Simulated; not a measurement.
# Co2O5BaPr, r2SCAN +U: a self-consistent calculation at fixed positions

Program: an electronic-structure code (development build), plane waves with its own PAW datasets. The cell is a crystal's, with a point defect. It was generated, and needn't be a real material.

## Input

Lengths are in Å, energies in eV and positions fractional. Keys for the starting density, mixing and convergence are left out.

```yaml
crystal:
  lattice:
    - [3.899057, -0.017646, -0.029062]
    - [-0.017646, 3.922501, 0.023074]
    - [-0.05675, 0.045057, 7.680983]
  atoms:
    - { symbol: Co, position: [0.526188, 0.500865, 0.250973], spin: 3.0 }
    - { symbol: Co, position: [0.518574, 0.499848, 0.762409], spin: -3.0 }
    - { symbol: O, position: [0.478308, 0.009383, 0.233493] }
    - { symbol: O, position: [0.517298, 0.999652, 0.768228] }
    - { symbol: O, position: [0.990728, 0.513133, 0.765485] }
    - { symbol: Ba, position: [0.000707, 0.002753, 0.991301] }
    - { symbol: Pr, position: [0.987642, 0.024966, 0.508338], spin: 2.0 }
    - { symbol: O, position: [0.480953, 0.509829, 0.978459] }
    - { symbol: O, position: [0.480377, 0.492409, 0.517077] }
kpoints:
  mp_grid: { grid: [5, 5, 3], shift: [0.5, 0.0, 0.5] }
magnetization:
  spin_polarized: true
scf:
  occupations: { method: fermi_dirac, width: 0.1178 }
hamiltonian:
  pseudopotentials: { kind: paw }
  xc: r2scan
  hubbard:
    projectors: all-electron-ortho-atomic
    sites:
      - { species: Co, l: d, u_eff: 3.26 }
      - { species: Pr, l: f, u_eff: 4.06 }
    double_counting: amf
basis:
  ecutwfc: 500
```

## Result

- Free energy: -26029.8243 eV per cell, -2892.2027 eV per atom (its zero depends on the PAW datasets)
- Energy extrapolated to zero smearing: -26029.8185 eV per cell
- Valence electrons: 87
- k-points at the start of the run: 38
- Spin: collinear
- Total spin moment of the cell: about 3.0 μB

Electrons near each atom are the smooth valence density's integral over a sphere (radii in Å: Co 1.39, O 0.95, Ba 1.40, Pr 1.40). The spheres may overlap, only waves up to 11 Å⁻¹ are summed, and the values aren't ionic charges. The spin moments are the program's own, from other spheres that don't overlap.

| Atom | Electrons | Spin moment, μB |
|---|---|---|
| Co 1 | 16.57 | 0.90 |
| Co 2 | 18.24 | 0.00 |
| O 3 | 5.69 | 0.02 |
| O 4 | 5.74 | -0.01 |
| O 5 | 5.75 | -0.01 |
| Ba 6 | 7.52 | 0.00 |
| Pr 7 | 10.18 | 1.94 |
| O 8 | 5.84 | -0.07 |
| O 9 | 5.70 | -0.03 |

Long-wave Fourier components of the smooth valence density, as its integral over the cell times exp(-iG·r), in electrons:

| h k l | d, Å | Re | Im |
|---|---|---|---|
| 0 0 1 | 7.680 | 0.30 | 8.30 |
| 0 1 0 | 3.922 | -20.1 | -1.02 |
| 1 0 0 | 3.899 | -30.1 | 3.36 |
| 0 0 2 | 3.840 | -19.9 | 3.41 |
| 0 1 1 | 3.510 | -3.10 | -3.85 |
| 1 0 -1 | 3.497 | -3.01 | -4.78 |
| 0 1 -1 | 3.477 | -1.91 | 6.91 |
| 1 0 1 | 3.456 | -4.45 | 3.95 |
| 1 -1 0 | 2.777 | 27.2 | -1.99 |
| 0 1 2 | 2.760 | 18.6 | -4.09 |
| 1 0 -2 | 2.756 | 27.4 | -2.37 |
| 1 1 0 | 2.753 | 26.9 | -2.65 |
| 0 1 -2 | 2.728 | 18.9 | 2.23 |
| 1 0 2 | 2.716 | 26.1 | -5.80 |

This state isn't known to be the ground state. An open f shell has many self-consistent states, and a run often ends in a higher one.
